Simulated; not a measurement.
# Ca4Au4Pb2, a composed functional: a self-consistent calculation at fixed positions

Program: an electronic-structure code (development build), plane waves with its own PAW datasets. The cell is a slab in vacuum. It was generated, and needn't be a real material.

## Input

Lengths are in Å, energies in eV and positions fractional. Keys for the starting density, mixing and convergence are left out.

```yaml
crystal:
  lattice:
    - [7.989718, 0.0, 0.0]
    - [-0.00778, -3.763793, 0.0]
    - [0.0, 0.0, 18.34673]
  atoms:
    - { symbol: Ca, position: [0.185949, 0.494503, 0.179962] }
    - { symbol: Ca, position: [0.348066, 0.504537, 0.396257] }
    - { symbol: Ca, position: [0.848593, 0.507978, 0.030109] }
    - { symbol: Ca, position: [0.693164, 0.488276, 0.241438] }
    - { symbol: Au, position: [0.617834, 0.014285, 0.375011] }
    - { symbol: Au, position: [0.888765, 0.012677, 0.157116] }
    - { symbol: Au, position: [0.373754, 0.938948, 0.267452] }
    - { symbol: Au, position: [0.114848, 0.986156, 0.061295] }
    - { symbol: Pb, position: [0.994641, 0.969786, 0.326817] }
    - { symbol: Pb, position: [0.493993, 0.969244, 0.112498] }
kpoints:
  mp_grid: { grid: [3, 5, 1], shift: [0.0, 0.5, 0.0] }
magnetization:
  spin_polarized: false
scf:
  occupations: { method: fermi_dirac }
  lower_state_search: "off"
hamiltonian:
  pseudopotentials: { kind: paw }
  xc: { exchange: { rpw86: 0.87, rpbe: 0.13 }, correlation: lda }
basis:
  ecutwfc: 420
```

## Result

- Free energy: -84836.9599 eV per cell, -8483.6960 eV per atom (its zero depends on the PAW datasets)
- Energy extrapolated to zero smearing: -84836.8682 eV per cell
- Valence electrons: 144
- k-points at the start of the run: 8
- Spin: not polarised

Electrons near each atom are the smooth valence density's integral over a sphere (radii in Å: Ca 1.40, Au 1.40, Pb 1.40). The spheres may overlap, only waves up to 11 Å⁻¹ are summed, and the values aren't ionic charges.

| Atom | Electrons |
|---|---|
| Ca 1 | 8.59 |
| Ca 2 | 8.47 |
| Ca 3 | 8.46 |
| Ca 4 | 8.53 |
| Au 5 | 17.86 |
| Au 6 | 18.05 |
| Au 7 | 17.97 |
| Au 8 | 17.97 |
| Pb 9 | 12.04 |
| Pb 10 | 12.07 |

Long-wave Fourier components of the smooth valence density, as its integral over the cell times exp(-iG·r), in electrons:

| h k l | d, Å | Re | Im |
|---|---|---|---|
| 0 0 1 | 18.347 | 23.0 | -102 |
| 0 0 2 | 9.173 | -21.1 | -11.9 |
| 1 0 0 | 7.990 | 1.76 | -0.91 |
| 1 0 1 | 7.325 | 24.0 | 1.70 |
| 1 0 -1 | 7.325 | 25.9 | -6.92 |
| 0 0 3 | 6.116 | 13.9 | -25.0 |
| 1 0 2 | 6.025 | 7.77 | -21.9 |
| 1 0 -2 | 6.025 | 14.1 | 23.6 |
| 1 0 3 | 4.856 | -0.48 | -6.34 |
| 1 0 -3 | 4.856 | -5.49 | 3.42 |
| 0 0 4 | 4.587 | -20.4 | -16.3 |
| 2 0 0 | 3.995 | 10.3 | 4.79 |
| 1 0 4 | 3.978 | -5.27 | -16.1 |
| 1 0 -4 | 3.978 | 12.2 | -1.76 |

This state isn't known to be the ground state.
